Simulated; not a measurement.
# Lu2Al2O2Cd2, BLYP: a self-consistent calculation at fixed positions

Program: an electronic-structure code (development build), plane waves with its own PAW datasets. The cell is a known structure type with other elements put in, then strained and with its atoms displaced. It was generated, and needn't be a real material.

## Input

Lengths are in Å, energies in eV and positions fractional. Keys for the starting density, mixing and convergence are left out.

```yaml
crystal:
  lattice:
    - [1.899766, 3.358309, -0.069858]
    - [-1.80369, 3.30284, 0.050602]
    - [-0.402977, -2.254619, 11.141753]
  atoms:
    - { symbol: Lu, position: [0.980448, 0.023091, 0.990819] }
    - { symbol: Lu, position: [0.428026, 0.563465, 0.499054] }
    - { symbol: Al, position: [0.737152, 0.757166, 0.213355] }
    - { symbol: Al, position: [0.330467, 0.273539, 0.764727] }
    - { symbol: O, position: [0.22599, 0.225994, 0.601822] }
    - { symbol: O, position: [0.867928, 0.709621, 0.405182] }
    - { symbol: Cd, position: [0.587439, 0.616569, 0.844701] }
    - { symbol: Cd, position: [0.375098, 0.41214, 0.136038] }
kpoints:
  mp_grid: { grid: [6, 6, 2], shift: [0.5, 0.5, 0.0] }
magnetization:
  spin_polarized: false
scf:
  occupations: { method: fermi_dirac }
  lower_state_search: "off"
hamiltonian:
  pseudopotentials: { kind: paw }
  xc: blyp
basis:
  ecutwfc: 420
```

## Result

- Free energy: -48270.9723 eV per cell, -6033.8715 eV per atom (its zero depends on the PAW datasets)
- Energy extrapolated to zero smearing: -48270.9124 eV per cell
- Valence electrons: 108
- k-points at the start of the run: 36
- Spin: not polarised

Electrons near each atom are the smooth valence density's integral over a sphere (radii in Å: Lu 1.40, Al 1.40, O 0.95, Cd 1.40). The spheres may overlap, only waves up to 11 Å⁻¹ are summed, and the values aren't ionic charges.

| Atom | Electrons |
|---|---|
| Lu 1 | 23.33 |
| Lu 2 | 22.91 |
| Al 3 | 2.53 |
| Al 4 | 3.33 |
| O 5 | 5.72 |
| O 6 | 5.68 |
| Cd 7 | 19.57 |
| Cd 8 | 19.53 |

Long-wave Fourier components of the smooth valence density, as its integral over the cell times exp(-iG·r), in electrons:

| h k l | d, Å | Re | Im |
|---|---|---|---|
| 0 0 1 | 11.117 | 14.9 | 2.94 |
| 0 0 2 | 5.559 | 34.8 | 1.04 |
| 0 0 3 | 3.706 | -26.1 | -2.52 |
| 1 1 -1 | 3.314 | -11.9 | -2.19 |
| 1 1 0 | 3.262 | 33.3 | 2.01 |
| 1 0 -1 | 3.248 | 25.1 | 11.6 |
| 1 0 0 | 3.238 | -16.8 | -9.34 |
| 0 1 0 | 3.195 | -21.6 | 6.21 |
| 0 1 -1 | 3.104 | 27.0 | -11.3 |
| 1 1 -2 | 3.097 | 9.03 | 0.31 |
| 0 1 1 | 3.037 | 13.8 | -6.38 |
| 1 0 -2 | 3.011 | 32.0 | -9.49 |
| 1 0 1 | 2.986 | 8.90 | 5.39 |
| 1 1 1 | 2.974 | 32.9 | 0.94 |

This state isn't known to be the ground state.
